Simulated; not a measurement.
# Ga2CaAl2P, r2SCAN: a self-consistent calculation at fixed positions

Program: an electronic-structure code (development build), plane waves with its own PAW datasets. The cell is a crystal's, with a point defect. It was generated, and needn't be a real material.

## Input

Lengths are in Å, energies in eV and positions fractional. Keys for the starting density, mixing and convergence are left out.

```yaml
crystal:
  lattice:
    - [-0.030245, 4.460379, -0.002991]
    - [4.453165, -0.030245, -0.013285]
    - [2.228564, 2.218917, -5.740147]
  atoms:
    - { symbol: Ga, position: [0.390271, 0.386013, 0.227988] }
    - { symbol: Ga, position: [0.609367, 0.621979, 0.779334] }
    - { symbol: Ca, position: [0.991871, 0.004693, 0.009785] }
    - { symbol: Al, position: [0.744919, 0.265897, 0.487923] }
    - { symbol: Al, position: [0.234382, 0.737613, 0.499101] }
    - { symbol: P, position: [0.866762, 0.709707, 0.446612] }
kpoints:
  mp_grid: { grid: [4, 4, 3], shift: [0.0, 0.5, 0.0] }
magnetization:
  spin_polarized: false
scf:
  occupations: { method: fermi_dirac, width: 0.0478 }
hamiltonian:
  pseudopotentials: { kind: paw }
  xc: r2scan
total_charge: -1
basis:
  ecutwfc: 500
```

## Result

- Free energy: -11228.1337 eV per cell, -1871.3556 eV per atom (its zero depends on the PAW datasets)
- Energy extrapolated to zero smearing: -11228.1267 eV per cell
- Valence electrons: 48
- k-points at the start of the run: 24
- Spin: not polarised

Electrons near each atom are the smooth valence density's integral over a sphere (radii in Å: Ga 1.40, Ca 1.40, Al 1.40, P 1.39). The spheres may overlap, only waves up to 11 Å⁻¹ are summed, and the values aren't ionic charges.

| Atom | Electrons |
|---|---|
| Ga 1 | 12.22 |
| Ga 2 | 12.64 |
| Ca 3 | 8.53 |
| Al 4 | 2.70 |
| Al 5 | 2.94 |
| P 6 | 6.00 |

Long-wave Fourier components of the smooth valence density, as its integral over the cell times exp(-iG·r), in electrons:

| h k l | d, Å | Re | Im |
|---|---|---|---|
| 0 0 1 | 5.732 | 4.32 | -2.08 |
| 0 1 1 | 4.159 | -7.73 | -2.37 |
| 1 0 1 | 4.159 | -10.1 | -2.55 |
| 1 0 0 | 4.155 | -7.19 | 2.59 |
| 0 1 0 | 4.142 | -9.61 | 3.16 |
| 1 -1 0 | 3.173 | 24.4 | -0.98 |
| 1 1 1 | 3.130 | 25.2 | -1.55 |
| 0 1 2 | 2.909 | 12.5 | -0.42 |
| 1 0 2 | 2.904 | 15.1 | 0.98 |
| 1 0 -1 | 2.900 | 12.6 | 0.05 |
| 0 1 -1 | 2.891 | 15.2 | -1.67 |
| 0 0 2 | 2.866 | -9.45 | 1.36 |
| 1 -1 -1 | 2.780 | 9.16 | 2.69 |
| 1 -1 1 | 2.772 | 6.48 | 1.26 |

This state isn't known to be the ground state.
